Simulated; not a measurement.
# Hf12Si12Se12, RPBE: a self-consistent calculation at fixed positions

Program: an electronic-structure code (development build), plane waves with its own PAW datasets. The cell is a slab in vacuum. It was generated, and needn't be a real material.

## Input

Lengths are in Å, energies in eV and positions fractional. Keys for the starting density, mixing and convergence are left out.

```yaml
crystal:
  lattice:
    - [8.507532, 0.0, 0.0]
    - [-0.087726, -3.690852, 0.0]
    - [0.0, 0.0, 32.478696]
  atoms:
    - { symbol: Hf, position: [0.240941, 0.544718, 0.024975] }
    - { symbol: Hf, position: [0.23369, 0.490363, 0.140772] }
    - { symbol: Hf, position: [0.22, 0.461517, 0.257342] }
    - { symbol: Hf, position: [0.265266, 0.474634, 0.369237] }
    - { symbol: Hf, position: [0.174518, 0.39692, 0.482722] }
    - { symbol: Hf, position: [0.221987, 0.46183, 0.588729] }
    - { symbol: Hf, position: [0.736065, 0.048251, 0.082111] }
    - { symbol: Hf, position: [0.722207, 0.010963, 0.198696] }
    - { symbol: Hf, position: [0.725696, 0.91492, 0.313748] }
    - { symbol: Hf, position: [0.746422, 0.949185, 0.429485] }
    - { symbol: Hf, position: [0.718374, 0.943625, 0.533387] }
    - { symbol: Hf, position: [0.649862, 0.919567, 0.664195] }
    - { symbol: Si, position: [0.01083, 0.050071, 0.030395] }
    - { symbol: Si, position: [0.988273, 0.935805, 0.142668] }
    - { symbol: Si, position: [0.948772, 0.968506, 0.253349] }
    - { symbol: Si, position: [0.991977, 0.829696, 0.372396] }
    - { symbol: Si, position: [0.969939, 0.891429, 0.485649] }
    - { symbol: Si, position: [0.960143, 0.978963, 0.602923] }
    - { symbol: Si, position: [0.992846, 0.542327, 0.091396] }
    - { symbol: Si, position: [0.97018, 0.507635, 0.200177] }
    - { symbol: Si, position: [0.976392, 0.446972, 0.312757] }
    - { symbol: Si, position: [0.964995, 0.460698, 0.423717] }
    - { symbol: Si, position: [0.962282, 0.424066, 0.538893] }
    - { symbol: Si, position: [0.969681, 0.454368, 0.653792] }
    - { symbol: Se, position: [0.633494, 0.44788, 0.030181] }
    - { symbol: Se, position: [0.613378, 0.54491, 0.14379] }
    - { symbol: Se, position: [0.605348, 0.45305, 0.256769] }
    - { symbol: Se, position: [0.576319, 0.438954, 0.36669] }
    - { symbol: Se, position: [0.57663, 0.412293, 0.474327] }
    - { symbol: Se, position: [0.579814, 0.416984, 0.595842] }
    - { symbol: Se, position: [0.368488, 0.967104, 0.073473] }
    - { symbol: Se, position: [0.372985, 0.000463, 0.20053] }
    - { symbol: Se, position: [0.395589, 0.005163, 0.312214] }
    - { symbol: Se, position: [0.351631, 0.014038, 0.419515] }
    - { symbol: Se, position: [0.315532, 0.926581, 0.546378] }
    - { symbol: Se, position: [0.322679, 0.905177, 0.651135] }
kpoints:
  mp_grid: { grid: [2, 5, 1], shift: [0.0, 0.0, 0.0] }
magnetization:
  spin_polarized: false
scf:
  occupations: { method: fermi_dirac, width: 0.1342 }
  lower_state_search: "off"
hamiltonian:
  pseudopotentials: { kind: paw }
  xc: rpbe
basis:
  ecutwfc: 420
```

## Result

- Free energy: -262191.2626 eV per cell, -7283.0906 eV per atom (its zero depends on the PAW datasets)
- Energy extrapolated to zero smearing: -262190.8781 eV per cell
- Valence electrons: 552
- k-points at the start of the run: 6
- Spin: not polarised

Electrons near each atom are the smooth valence density's integral over a sphere (radii in Å: Hf 1.40, Si 1.40, Se 1.40). The spheres may overlap, only waves up to 11 Å⁻¹ are summed, and the values aren't ionic charges.

| Atom | Electrons |
|---|---|
| Hf 1 | 23.93 |
| Hf 2 | 23.84 |
| Hf 3 | 23.78 |
| Hf 4 | 24.05 |
| Hf 5 | 24.08 |
| Hf 6 | 24.17 |
| Hf 7 | 23.94 |
| Hf 8 | 24.00 |
| Hf 9 | 23.93 |
| Hf 10 | 24.01 |
| Hf 11 | 23.83 |
| Hf 12 | 23.55 |
| Si 13 | 3.19 |
| Si 14 | 3.61 |
| Si 15 | 3.51 |
| Si 16 | 3.61 |
| Si 17 | 3.85 |
| Si 18 | 3.32 |
| Si 19 | 3.59 |
| Si 20 | 3.52 |
| Si 21 | 3.43 |
| Si 22 | 3.80 |
| Si 23 | 3.61 |
| Si 24 | 3.05 |
| Se 25 | 15.10 |
| Se 26 | 15.15 |
| Se 27 | 15.16 |
| Se 28 | 15.18 |
| Se 29 | 15.11 |
| Se 30 | 14.99 |
| Se 31 | 15.15 |
| Se 32 | 15.06 |
| Se 33 | 15.15 |
| Se 34 | 15.23 |
| Se 35 | 15.38 |
| Se 36 | 14.98 |

Long-wave Fourier components of the smooth valence density, as the integral over the cell of the density times exp(-iG·r), in electrons:

| h k l | d, Å | Re | Im |
|---|---|---|---|
| 0 0 1 | 32.479 | -116 | -182 |
| 0 0 2 | 16.239 | 50.2 | -98.8 |
| 0 0 3 | 10.826 | 16.9 | -7.43 |
| 1 0 0 | 8.505 | -95.6 | -14.9 |
| 1 0 1 | 8.228 | 18.4 | 30.5 |
| 1 0 -1 | 8.228 | 18.1 | -26.0 |
| 0 0 4 | 8.120 | -19.9 | -36.9 |
| 1 0 2 | 7.534 | 8.61 | 0.40 |
| 1 0 -2 | 7.534 | 14.3 | -35.3 |
| 1 0 3 | 6.688 | -15.2 | -8.62 |
| 1 0 -3 | 6.688 | -43.1 | -10.2 |
| 0 0 5 | 6.496 | 10.8 | -48.6 |
| 1 0 4 | 5.873 | 4.84 | 9.03 |
| 1 0 -4 | 5.873 | 41.3 | 0.72 |

This state isn't known to be the ground state.
